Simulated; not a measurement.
# O8Mn4Ca2, a composed functional: a self-consistent calculation at fixed positions

Program: an electronic-structure code (development build), plane waves with its own PAW datasets. The cell is a known structure type with other elements put in, at an estimated volume. It was generated, and needn't be a real material.

## Input

Lengths are in Å, energies in eV and positions fractional. Keys for the starting density, mixing and convergence are left out.

```yaml
crystal:
  lattice:
    - [5.44904827, 0.0, 0.0]
    - [0.0, 3.69026867, 0.0]
    - [-1.36308555, 0.0, 6.78460508]
  atoms:
    - { symbol: O, position: [0.6377, 0.25, 0.0746] }
    - { symbol: O, position: [0.3623, 0.75, 0.9254] }
    - { symbol: O, position: [0.1361, 0.25, 0.0713] }
    - { symbol: O, position: [0.8639, 0.75, 0.9287] }
    - { symbol: Mn, position: [0.3434, 0.25, 0.8882] }
    - { symbol: Mn, position: [0.6566, 0.75, 0.1118] }
    - { symbol: Ca, position: [0.7309, 0.25, 0.4273] }
    - { symbol: Ca, position: [0.2691, 0.75, 0.5727] }
    - { symbol: O, position: [0.5472, 0.25, 0.6968] }
    - { symbol: O, position: [0.4528, 0.75, 0.3032] }
    - { symbol: O, position: [0.0612, 0.25, 0.6934] }
    - { symbol: O, position: [0.9388, 0.75, 0.3066] }
    - { symbol: Mn, position: [0.8454, 0.25, 0.871] }
    - { symbol: Mn, position: [0.1546, 0.75, 0.129] }
kpoints:
  mp_grid: { grid: [4, 5, 3], shift: [0.0, 0.0, 0.0] }
magnetization:
  spin_polarized: false
scf:
  occupations: { method: fermi_dirac }
  lower_state_search: "off"
hamiltonian:
  pseudopotentials: { kind: paw }
  xc:
    exchange: { pbe: { weight: 1.0, kappa: 0.974, mu: 0.1122 } }
    correlation: lyp
basis:
  ecutwfc: 420
```

## Result

- Free energy: -23503.0916 eV per cell, -1678.7923 eV per atom (its zero depends on the PAW datasets)
- Energy extrapolated to zero smearing: -23502.7895 eV per cell
- Valence electrons: 128
- k-points at the start of the run: 21
- Spin: not polarised

Electrons near each atom are the smooth valence density's integral over a sphere (radii in Å: O 0.95, Mn 1.40, Ca 1.40). The spheres may overlap, only waves up to 11 Å⁻¹ are summed, and the values aren't ionic charges.

| Atom | Electrons |
|---|---|
| O 1 | 5.90 |
| O 2 | 5.90 |
| O 3 | 5.87 |
| O 4 | 5.87 |
| Mn 5 | 16.76 |
| Mn 6 | 16.76 |
| Ca 7 | 8.74 |
| Ca 8 | 8.74 |
| O 9 | 5.78 |
| O 10 | 5.78 |
| O 11 | 5.78 |
| O 12 | 5.78 |
| Mn 13 | 16.37 |
| Mn 14 | 16.37 |

Long-wave Fourier components of the smooth valence density, as its integral over the cell times exp(-iG·r), in electrons:

| h k l | d, Å | Re | Im |
|---|---|---|---|
| 0 0 1 | 6.785 | 37.0 | 0.00 |
| 1 0 0 | 5.342 | -1.89 | 0.00 |
| 1 0 -1 | 4.668 | -5.29 | 0.00 |
| 1 0 1 | 3.845 | 6.21 | 0.00 |
| 0 0 2 | 3.392 | 6.72 | 0.00 |
| 0 1 1 | 3.242 | 33.8 | 0.00 |
| 0 1 -1 | 3.242 | -33.8 | 0.00 |
| 1 0 -2 | 3.159 | 7.03 | 0.00 |
| 1 1 0 | 3.036 | 10.6 | 0.00 |
| 1 -1 0 | 3.036 | -10.6 | 0.00 |
| 1 1 -1 | 2.895 | -12.3 | 0.00 |
| 1 -1 -1 | 2.895 | 12.3 | 0.00 |
| 2 0 -1 | 2.671 | 14.8 | 0.00 |
| 2 0 0 | 2.671 | -13.9 | 0.00 |

This state isn't known to be the ground state.
